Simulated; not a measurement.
# Ho4As4, PBE: a self-consistent calculation at fixed positions

Program: an electronic-structure code (development build), plane waves with its own PAW datasets. The cell is strained, with displaced atoms. It was generated, and needn't be a real material.

## Input

Lengths are in Å, energies in eV and positions fractional. Keys for the starting density, mixing and convergence are left out.

```yaml
crystal:
  lattice:
    - [-2.70725, -0.107003, 2.665684]
    - [2.73662, -5.862721, 2.909061]
    - [2.984955, 5.89705, 2.729383]
  atoms:
    - { symbol: Ho, position: [0.013527, 0.266607, 0.754372] }
    - { symbol: Ho, position: [0.041325, 0.757466, 0.247498] }
    - { symbol: Ho, position: [0.509532, 0.216182, 0.236807] }
    - { symbol: Ho, position: [0.518687, 0.753665, 0.737371] }
    - { symbol: As, position: [0.988459, 0.993835, 0.004356] }
    - { symbol: As, position: [0.017541, 0.469769, 0.480288] }
    - { symbol: As, position: [0.467126, 0.023896, 0.505807] }
    - { symbol: As, position: [0.46411, 0.481817, 0.974416] }
kpoints:
  mp_grid: { grid: [5, 3, 3], shift: [0.5, 0.5, 0.0] }
magnetization:
  spin_polarized: false
scf:
  occupations: { method: fermi_dirac }
  lower_state_search: "off"
hamiltonian:
  pseudopotentials: { kind: paw }
  xc: pbe
basis:
  ecutwfc: 420
```

## Result

- Free energy: -64700.9645 eV per cell, -8087.6206 eV per atom (its zero depends on the PAW datasets)
- Energy extrapolated to zero smearing: -64699.6883 eV per cell
- Valence electrons: 144
- k-points at the start of the run: 23
- Spin: not polarised

Electrons near each atom are the smooth valence density's integral over a sphere (radii in Å: Ho 1.40, As 1.40). The spheres may overlap, only waves up to 11 Å⁻¹ are summed, and the values aren't ionic charges.

| Atom | Electrons |
|---|---|
| Ho 1 | 19.21 |
| Ho 2 | 19.01 |
| Ho 3 | 19.16 |
| Ho 4 | 18.98 |
| As 5 | 14.39 |
| As 6 | 14.23 |
| As 7 | 14.34 |
| As 8 | 14.35 |

Long-wave Fourier components of the smooth valence density, as its integral over the cell times exp(-iG·r), in electrons:

| h k l | d, Å | Re | Im |
|---|---|---|---|
| 0 0 1 | 6.654 | 0.82 | 0.63 |
| 0 1 0 | 6.606 | 3.50 | -5.24 |
| 0 1 -1 | 5.873 | -0.12 | 6.99 |
| 0 1 1 | 4.016 | 0.65 | -5.41 |
| 1 0 0 | 3.795 | 0.01 | -8.02 |
| 0 1 -2 | 3.530 | -3.66 | 3.46 |
| 0 2 -1 | 3.509 | 8.65 | 2.63 |
| 1 0 -1 | 3.359 | 3.88 | 4.87 |
| 0 0 2 | 3.327 | -15.3 | 0.35 |
| 1 1 0 | 3.317 | -3.22 | 2.91 |
| 0 2 0 | 3.303 | -14.5 | 3.16 |
| 1 1 -1 | 3.268 | -13.6 | 13.0 |
| 1 -1 0 | 3.265 | -4.74 | 1.77 |
| 1 0 1 | 3.238 | -2.07 | -1.54 |

This state isn't known to be the ground state.
